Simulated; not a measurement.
# Ir, PBEsol: a self-consistent calculation at fixed positions

Program: an electronic-structure code (development build), plane waves with its own PAW datasets. The system is an isolated atom, molecule or cluster in a periodic box.

## Input

Lengths are in Å, energies in eV and positions fractional. Keys for the starting density, mixing and convergence are left out.

```yaml
crystal:
  lattice:
    - [10.854698, 0.0, 0.0]
    - [0.0, 11.050283, 0.0]
    - [0.0, 0.0, 11.034909]
  atoms:
    - { symbol: Ir, position: [0.5, 0.5, 0.5], spin: 3.0 }
kpoints:
  mp_grid: { grid: [1, 1, 1], shift: [0.0, 0.0, 0.0] }
magnetization:
  spin_polarized: true
scf:
  occupations: { method: fermi_dirac }
hamiltonian:
  pseudopotentials: { kind: paw }
  xc: pbesol
basis:
  ecutwfc: 420
```

## Result

- Free energy: -11790.7599 eV per cell, -11790.7599 eV per atom (its zero depends on the PAW datasets)
- Energy extrapolated to zero smearing: -11790.6561 eV per cell
- Valence electrons: 17
- k-points at the start of the run: 1 (the crystal's symmetry wasn't imposed)
- Spin: collinear
- Total spin moment of the cell: about 3.0 μB

Electrons near each atom are the smooth valence density's integral over a sphere (radii in Å: Ir 1.40). The spheres may overlap, only waves up to 11 Å⁻¹ are summed, and the values aren't ionic charges. The spin moments are the program's own, from other spheres that don't overlap.

| Atom | Electrons | Spin moment, μB |
|---|---|---|
| Ir 1 | 15.26 | 3.00 |

Long-wave Fourier components of the smooth valence density, as its integral over the cell times exp(-iG·r), in electrons:

| h k l | d, Å | Re | Im |
|---|---|---|---|
| 0 1 0 | 11.050 | -16.2 | 0.00 |
| 0 0 1 | 11.035 | -16.2 | 0.00 |
| 1 0 0 | 10.855 | -16.2 | 0.00 |
| 0 1 1 | 7.808 | 15.5 | 0.00 |
| 0 1 -1 | 7.808 | 15.5 | 0.00 |
| 1 1 0 | 7.744 | 15.5 | 0.00 |
| 1 -1 0 | 7.744 | 15.5 | 0.00 |
| 1 0 1 | 7.738 | 15.5 | 0.00 |
| 1 0 -1 | 7.738 | 15.5 | 0.00 |
| 1 1 1 | 6.339 | -14.8 | 0.00 |
| 1 1 -1 | 6.339 | -14.8 | 0.00 |
| 1 -1 1 | 6.339 | -14.8 | 0.00 |
| 1 -1 -1 | 6.339 | -14.8 | 0.00 |
| 0 2 0 | 5.525 | 14.2 | 0.00 |

This state isn't known to be the ground state.
